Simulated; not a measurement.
# Ge2Zr2Se2, PBE: a self-consistent calculation at fixed positions

Program: an electronic-structure code (development build), plane waves with its own PAW datasets. The cell is strained, with displaced atoms. It was generated, and needn't be a real material.

## Input

Lengths are in Å, energies in eV and positions fractional. Keys for the starting density, mixing and convergence are left out.

```yaml
crystal:
  lattice:
    - [3.719312, -0.005611, -0.014221]
    - [-0.005611, 3.741785, -0.021485]
    - [-0.031755, -0.047978, 8.168369]
  atoms:
    - { symbol: Ge, position: [0.000338, 0.001624, 0.004729] }
    - { symbol: Ge, position: [0.505635, 0.511131, 0.996118] }
    - { symbol: Zr, position: [0.990696, 0.508085, 0.267631] }
    - { symbol: Zr, position: [0.489814, 0.997776, 0.731082] }
    - { symbol: Se, position: [0.999718, 0.49513, 0.615627] }
    - { symbol: Se, position: [0.511978, 0.003377, 0.379046] }
kpoints:
  mp_grid: { grid: [5, 5, 3], shift: [0.0, 0.5, 0.0] }
magnetization:
  spin_polarized: false
scf:
  occupations: { method: fermi_dirac }
  lower_state_search: "off"
hamiltonian:
  pseudopotentials: { kind: paw }
  xc: pbe
basis:
  ecutwfc: 420
```

## Result

- Free energy: -27902.0300 eV per cell, -4650.3383 eV per atom (its zero depends on the PAW datasets)
- Energy extrapolated to zero smearing: -27902.0206 eV per cell
- Valence electrons: 84
- k-points at the start of the run: 38
- Spin: not polarised

Electrons near each atom are the smooth valence density's integral over a sphere (radii in Å: Ge 1.40, Zr 1.40, Se 1.40). The spheres may overlap, only waves up to 11 Å⁻¹ are summed, and the values aren't ionic charges.

| Atom | Electrons |
|---|---|
| Ge 1 | 13.19 |
| Ge 2 | 13.19 |
| Zr 3 | 10.02 |
| Zr 4 | 9.99 |
| Se 5 | 15.21 |
| Se 6 | 15.21 |

Long-wave Fourier components of the smooth valence density, as its integral over the cell times exp(-iG·r), in electrons:

| h k l | d, Å | Re | Im |
|---|---|---|---|
| 0 0 1 | 8.168 | 1.74 | -0.45 |
| 0 0 2 | 4.084 | 9.19 | -0.17 |
| 0 1 0 | 3.742 | 0.03 | 0.49 |
| 1 0 0 | 3.719 | 0.05 | 1.27 |
| 0 1 -1 | 3.417 | -0.07 | 4.06 |
| 1 0 -1 | 3.395 | -1.65 | -2.25 |
| 0 1 1 | 3.387 | 0.53 | -2.06 |
| 1 0 1 | 3.375 | 1.19 | 1.67 |
| 0 1 -2 | 2.775 | -0.47 | -17.1 |
| 1 0 -2 | 2.760 | 1.59 | 19.5 |
| 0 1 2 | 2.743 | -0.83 | 17.3 |
| 1 0 2 | 2.739 | -0.26 | -18.7 |
| 0 0 3 | 2.723 | 33.9 | 0.53 |
| 1 -1 0 | 2.642 | -12.0 | 0.40 |

This state isn't known to be the ground state.
